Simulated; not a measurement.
# Co2Mn2Y, r2SCAN: a self-consistent calculation at fixed positions

Program: an electronic-structure code (development build), plane waves with its own PAW datasets. The cell is a known structure type with other elements put in, at an estimated volume. It was generated, and needn't be a real material.

## Input

Lengths are in Å, energies in eV and positions fractional. Keys for the starting density, mixing and convergence are left out.

```yaml
crystal:
  lattice:
    - [0.0, 3.728038, 0.0]
    - [3.728038, 0.0, 0.0]
    - [1.864019, 1.864019, -4.967392]
  atoms:
    - { symbol: Co, position: [0.375, 0.375, 0.25] }
    - { symbol: Co, position: [0.625, 0.625, 0.75] }
    - { symbol: Mn, position: [0.75, 0.25, 0.5] }
    - { symbol: Mn, position: [0.25, 0.75, 0.5] }
    - { symbol: "Y", position: [0.0, 0.0, 0.0] }
kpoints:
  mp_grid: { grid: [5, 5, 4], shift: [0.5, 0.5, 0.5] }
magnetization:
  spin_polarized: false
scf:
  occupations: { method: gaussian, width: 0.1388 }
  lower_state_search: "off"
hamiltonian:
  pseudopotentials: { kind: paw }
  xc: r2scan
basis:
  ecutwfc: 500
```

## Result

- Free energy: -21928.5077 eV per cell, -4385.7015 eV per atom (its zero depends on the PAW datasets)
- Energy extrapolated to zero smearing: -21928.4575 eV per cell
- Valence electrons: 75
- k-points at the start of the run: 30
- Spin: not polarised

Electrons near each atom are the smooth valence density's integral over a sphere (radii in Å: Co 1.39, Mn 1.40, Y 1.40). The spheres may overlap, only waves up to 11 Å⁻¹ are summed, and the values aren't ionic charges.

| Atom | Electrons |
|---|---|
| Co 1 | 17.37 |
| Co 2 | 17.37 |
| Mn 3 | 15.16 |
| Mn 4 | 15.16 |
| Y 5 | 8.96 |

Long-wave Fourier components of the smooth valence density, as its integral over the cell times exp(-iG·r), in electrons:

| h k l | d, Å | Re | Im |
|---|---|---|---|
| 0 0 1 | 4.967 | -17.8 | 0.00 |
| 0 1 0 | 3.490 | -13.0 | 0.00 |
| 0 1 1 | 3.490 | -13.0 | 0.00 |
| 1 0 0 | 3.490 | -13.0 | 0.00 |
| 1 0 1 | 3.490 | -13.0 | 0.00 |
| 1 1 1 | 2.636 | 8.79 | 0.00 |
| 1 -1 0 | 2.636 | 8.79 | 0.00 |
| 0 0 2 | 2.484 | -0.29 | 0.00 |
| 0 1 2 | 2.476 | 20.1 | 0.00 |
| 0 1 -1 | 2.476 | 20.1 | 0.00 |
| 1 0 2 | 2.476 | 20.1 | 0.00 |
| 1 0 -1 | 2.476 | 20.1 | 0.00 |
| 1 1 0 | 2.329 | 20.9 | 0.00 |
| 1 1 2 | 2.329 | 20.9 | 0.00 |

This state isn't known to be the ground state.
